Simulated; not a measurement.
# Y2Mo6, PBE with spin-orbit coupling: a self-consistent calculation at fixed positions

Program: an electronic-structure code (development build), plane waves with its own PAW datasets. The cell is a known structure type with other elements put in, at an estimated volume. It was generated, and needn't be a real material.

## Input

Lengths are in Å, energies in eV and positions fractional. Keys for the starting density, mixing and convergence are left out.

```yaml
crystal:
  lattice:
    - [5.14826242, 0.0, 0.0]
    - [0.0, 5.14826242, 0.0]
    - [0.0, 0.0, 5.14826242]
  atoms:
    - { symbol: "Y", position: [0.0, 0.0, 0.0] }
    - { symbol: "Y", position: [0.5, 0.5, 0.5] }
    - { symbol: Mo, position: [0.25, 0.0, 0.5], spin: 2, spin_axis: [0.0, 0.0, 1.0] }
    - { symbol: Mo, position: [0.5, 0.75, 0.0], spin: 2, spin_axis: [0.0, 0.0, 1.0] }
    - { symbol: Mo, position: [0.75, 0.0, 0.5], spin: 2, spin_axis: [0.0, 0.0, 1.0] }
    - { symbol: Mo, position: [0.5, 0.25, 0.0], spin: 2, spin_axis: [0.0, 0.0, 1.0] }
    - { symbol: Mo, position: [0.0, 0.5, 0.75], spin: 2, spin_axis: [0.0, 0.0, 1.0] }
    - { symbol: Mo, position: [0.0, 0.5, 0.25], spin: 2, spin_axis: [0.0, 0.0, 1.0] }
kpoints:
  mp_grid: { grid: [4, 4, 4], shift: [0.5, 0.5, 0.5] }
magnetization:
  noncollinear: true
  spin_orbit: true
scf:
  occupations: { method: fermi_dirac }
hamiltonian:
  pseudopotentials: { kind: paw_fr }
  xc: pbe
basis:
  ecutwfc: 420
```

## Result

- Free energy: -37437.0274 eV per cell, -4679.6284 eV per atom (its zero depends on the PAW datasets)
- Energy extrapolated to zero smearing: -37436.9181 eV per cell
- Valence electrons: 106
- k-points at the start of the run: 6
- Spin: spinor wavefunctions, with every site's spin moment under 0.01 μB

Electrons near each atom are the smooth valence density's integral over a sphere (radii in Å: Y 1.40, Mo 1.40). The spheres may overlap, only waves up to 11 Å⁻¹ are summed, and the values aren't ionic charges.

| Atom | Electrons |
|---|---|
| Y 1 | 9.50 |
| Y 2 | 9.50 |
| Mo 3 | 12.80 |
| Mo 4 | 12.80 |
| Mo 5 | 12.80 |
| Mo 6 | 12.80 |
| Mo 7 | 12.80 |
| Mo 8 | 12.80 |

Long-wave Fourier components of the smooth valence density, as its integral over the cell times exp(-iG·r), in electrons:

| h k l | d, Å | Re | Im |
|---|---|---|---|
| 0 1 1 | 3.640 | -5.39 | 0.00 |
| 0 1 -1 | 3.640 | -5.39 | 0.00 |
| 1 0 1 | 3.640 | -5.39 | 0.00 |
| 1 0 -1 | 3.640 | -5.39 | 0.00 |
| 1 1 0 | 3.640 | -5.39 | 0.00 |
| 1 -1 0 | 3.640 | -5.39 | 0.00 |
| 0 0 2 | 2.574 | 21.6 | 0.00 |
| 0 2 0 | 2.574 | 21.6 | 0.00 |
| 2 0 0 | 2.574 | 21.6 | 0.00 |
| 0 1 2 | 2.302 | 21.9 | 0.00 |
| 0 1 -2 | 2.302 | 21.9 | 0.00 |
| 0 2 1 | 2.302 | -21.9 | 0.00 |
| 0 2 -1 | 2.302 | -21.9 | 0.00 |
| 1 0 2 | 2.302 | -21.9 | 0.00 |

This state isn't known to be the ground state.
